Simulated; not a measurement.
# O7Cu3YBa2, a composed functional: a self-consistent calculation at fixed positions

Program: an electronic-structure code (development build), plane waves with its own PAW datasets. The cell matches entry 1530713 of the Crystallography Open Database, at 1.029 times its volume per atom.

## Input

Lengths are in Å, energies in eV and positions fractional. Keys for the starting density, mixing and convergence are left out.

```yaml
crystal:
  lattice:
    - [3.854807, 0.0, 0.0]
    - [0.0, 3.919826, 0.0]
    - [0.0, 0.0, 11.750896]
  atoms:
    - { symbol: O, position: [0.5, 0.0, 0.3782] }
    - { symbol: O, position: [0.5, 0.0, 0.6218] }
    - { symbol: Cu, position: [0.0, 0.0, 0.0] }
    - { symbol: O, position: [0.0, 0.5, 0.3768] }
    - { symbol: O, position: [0.0, 0.5, 0.6232] }
    - { symbol: Cu, position: [0.0, 0.0, 0.3547] }
    - { symbol: Cu, position: [0.0, 0.0, 0.6453] }
    - { symbol: "Y", position: [0.5, 0.5, 0.5] }
    - { symbol: Ba, position: [0.5, 0.5, 0.185] }
    - { symbol: Ba, position: [0.5, 0.5, 0.815] }
    - { symbol: O, position: [0.0, 0.0, 0.1606] }
    - { symbol: O, position: [0.0, 0.0, 0.8394] }
    - { symbol: O, position: [0.0, 0.5, 0.0] }
kpoints:
  mp_grid: { grid: [5, 5, 2], shift: [0.0, 0.5, 0.5] }
magnetization:
  spin_polarized: false
scf:
  occupations: { method: fermi_dirac, width: 0.1317 }
  lower_state_search: "off"
hamiltonian:
  pseudopotentials: { kind: paw }
  xc: { exchange: rpbe, correlation: lda }
basis:
  ecutwfc: 420
```

## Result

- Free energy: -39978.5099 eV per cell, -3075.2700 eV per atom (its zero depends on the PAW datasets)
- Energy extrapolated to zero smearing: -39978.3844 eV per cell
- Valence electrons: 130
- k-points at the start of the run: 9
- Spin: not polarised

Electrons near each atom are the smooth valence density's integral over a sphere (radii in Å: O 0.95, Cu 1.40, Y 1.40, Ba 1.40). The spheres may overlap, only waves up to 11 Å⁻¹ are summed, and the values aren't ionic charges.

| Atom | Electrons |
|---|---|
| O 1 | 5.73 |
| O 2 | 5.73 |
| Cu 3 | 19.15 |
| O 4 | 5.73 |
| O 5 | 5.73 |
| Cu 6 | 19.01 |
| Cu 7 | 19.01 |
| Y 8 | 8.89 |
| Ba 9 | 7.41 |
| Ba 10 | 7.41 |
| O 11 | 5.67 |
| O 12 | 5.67 |
| O 13 | 5.64 |

Long-wave Fourier components of the smooth valence density, as its integral over the cell times exp(-iG·r), in electrons:

| h k l | d, Å | Re | Im |
|---|---|---|---|
| 0 0 1 | 11.751 | -11.9 | 0.00 |
| 0 0 2 | 5.875 | 8.70 | 0.00 |
| 0 1 0 | 3.920 | 35.8 | 0.00 |
| 0 0 3 | 3.917 | 37.4 | 0.00 |
| 1 0 0 | 3.855 | 46.4 | 0.00 |
| 0 1 1 | 3.718 | -0.59 | 0.00 |
| 0 1 -1 | 3.718 | -0.59 | 0.00 |
| 1 0 1 | 3.663 | 9.76 | 0.00 |
| 1 0 -1 | 3.663 | 9.76 | 0.00 |
| 0 1 2 | 3.261 | -1.70 | 0.00 |
| 0 1 -2 | 3.261 | -1.70 | 0.00 |
| 1 0 2 | 3.223 | 7.51 | 0.00 |
| 1 0 -2 | 3.223 | 7.51 | 0.00 |
| 0 0 4 | 2.938 | -25.1 | 0.00 |

This state isn't known to be the ground state.
